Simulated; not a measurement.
# H, a composed functional: a self-consistent calculation at fixed positions

Program: an electronic-structure code (development build), plane waves with its own PAW datasets. The system is an isolated atom, molecule or cluster in a periodic box.

## Input

Lengths are in Å, energies in eV and positions fractional. Keys for the starting density, mixing and convergence are left out.

```yaml
crystal:
  lattice:
    - [9.142451, 0.0, 0.0]
    - [0.0, 9.870385, 0.0]
    - [0.0, 0.0, 10.579766]
  atoms:
    - { symbol: H, position: [0.321639, 0.843715, 0.517324] }
kpoints:
  mp_grid: { grid: [1, 1, 1], shift: [0.0, 0.0, 0.0] }
magnetization:
  spin_polarized: false
scf:
  occupations: { method: fermi_dirac }
  lower_state_search: "off"
hamiltonian:
  pseudopotentials: { kind: paw }
  xc: { exchange: { pbe: 0.12, slater: 0.88 }, correlation: pbe }
basis:
  ecutwfc: 420
```

## Result

- Free energy: -11.7009 eV per cell, -11.7009 eV per atom (its zero depends on the PAW datasets)
- Energy extrapolated to zero smearing: -11.6316 eV per cell
- Valence electrons: 1
- k-points at the start of the run: 1
- Spin: not polarised

Electrons near each atom are the smooth valence density's integral over a sphere (radii in Å: H 0.66). The spheres may overlap, only waves up to 11 Å⁻¹ are summed, and the values aren't ionic charges.

| Atom | Electrons |
|---|---|
| H 1 | 0.39 |

Long-wave Fourier components of the smooth valence density, as its integral over the cell times exp(-iG·r), in electrons:

| h k l | d, Å | Re | Im |
|---|---|---|---|
| 0 0 1 | 10.580 | -0.93 | 0.10 |
| 0 1 0 | 9.870 | 0.52 | 0.77 |
| 1 0 0 | 9.143 | -0.40 | -0.83 |
| 0 1 1 | 7.217 | -0.56 | -0.67 |
| 0 1 -1 | 7.217 | -0.40 | -0.78 |
| 1 0 1 | 6.918 | 0.46 | 0.73 |
| 1 0 -1 | 6.918 | 0.29 | 0.82 |
| 1 1 0 | 6.707 | 0.44 | -0.74 |
| 1 -1 0 | 6.707 | -0.85 | -0.12 |
| 1 1 1 | 5.665 | -0.33 | 0.74 |
| 1 1 -1 | 5.665 | -0.48 | 0.65 |
| 1 -1 1 | 5.665 | 0.81 | 0.02 |
| 1 -1 -1 | 5.665 | 0.79 | 0.20 |
| 0 0 2 | 5.290 | 0.77 | -0.17 |

This state isn't known to be the ground state.
